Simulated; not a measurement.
# Ni2TbP2, PBE: a self-consistent calculation at fixed positions

Program: an electronic-structure code (development build), plane waves with its own PAW datasets. The cell is disordered. It was generated, and needn't be a real material.

## Input

Lengths are in Å, energies in eV and positions fractional. Keys for the starting density, mixing and convergence are left out.

```yaml
crystal:
  lattice:
    - [4.445781, 1.519701, 0.534487]
    - [0.037689, 3.900087, 0.762276]
    - [0.532797, -0.061496, 4.117461]
  atoms:
    - { symbol: Ni, position: [0.23116, 0.702211, 0.757583] }
    - { symbol: Ni, position: [0.44681, 0.723676, 0.19775] }
    - { symbol: Tb, position: [0.837636, 0.048651, 0.280075] }
    - { symbol: P, position: [0.820597, 0.547527, 0.775643] }
    - { symbol: P, position: [0.217963, 0.318251, 0.432795] }
kpoints:
  mp_grid: { grid: [4, 5, 5], shift: [0.5, 0.5, 0.0] }
magnetization:
  spin_polarized: false
scf:
  occupations: { method: fermi_dirac }
  lower_state_search: "off"
hamiltonian:
  pseudopotentials: { kind: paw }
  xc: pbe
basis:
  ecutwfc: 420
```

## Result

- Free energy: -23131.0375 eV per cell, -4626.2075 eV per atom (its zero depends on the PAW datasets)
- Energy extrapolated to zero smearing: -23130.6688 eV per cell
- Valence electrons: 65
- k-points at the start of the run: 50
- Spin: not polarised

Electrons near each atom are the smooth valence density's integral over a sphere (radii in Å: Ni 1.38, Tb 1.40, P 1.39). The spheres may overlap, only waves up to 11 Å⁻¹ are summed, and the values aren't ionic charges.

| Atom | Electrons |
|---|---|
| Ni 1 | 18.07 |
| Ni 2 | 18.23 |
| Tb 3 | 17.30 |
| P 4 | 5.22 |
| P 5 | 5.20 |

Long-wave Fourier components of the smooth valence density, as the integral over the cell of the density times exp(-iG·r), in electrons:

| h k l | d, Å | Re | Im |
|---|---|---|---|
| 1 0 0 | 4.364 | -3.26 | -8.35 |
| 0 0 1 | 4.020 | 0.88 | -11.4 |
| 0 1 0 | 3.707 | 2.47 | 23.2 |
| 1 1 0 | 3.413 | 26.0 | 0.43 |
| 1 0 1 | 3.265 | 11.6 | 6.69 |
| 1 1 1 | 2.978 | -5.53 | -8.50 |
| 0 1 1 | 2.884 | -7.29 | -6.79 |
| 1 0 -1 | 2.722 | -21.1 | -10.3 |
| 0 1 -1 | 2.590 | 1.65 | 18.4 |
| 1 -1 0 | 2.464 | -11.0 | 23.3 |
| 1 1 -1 | 2.339 | 9.72 | -2.81 |
| 2 1 0 | 2.214 | -3.72 | 6.45 |
| 2 0 0 | 2.182 | -6.82 | 12.2 |
| 2 1 1 | 2.181 | 23.7 | 15.1 |

This state isn't known to be the ground state. Spin polarisation was switched off, and a magnetic state may lie much lower.
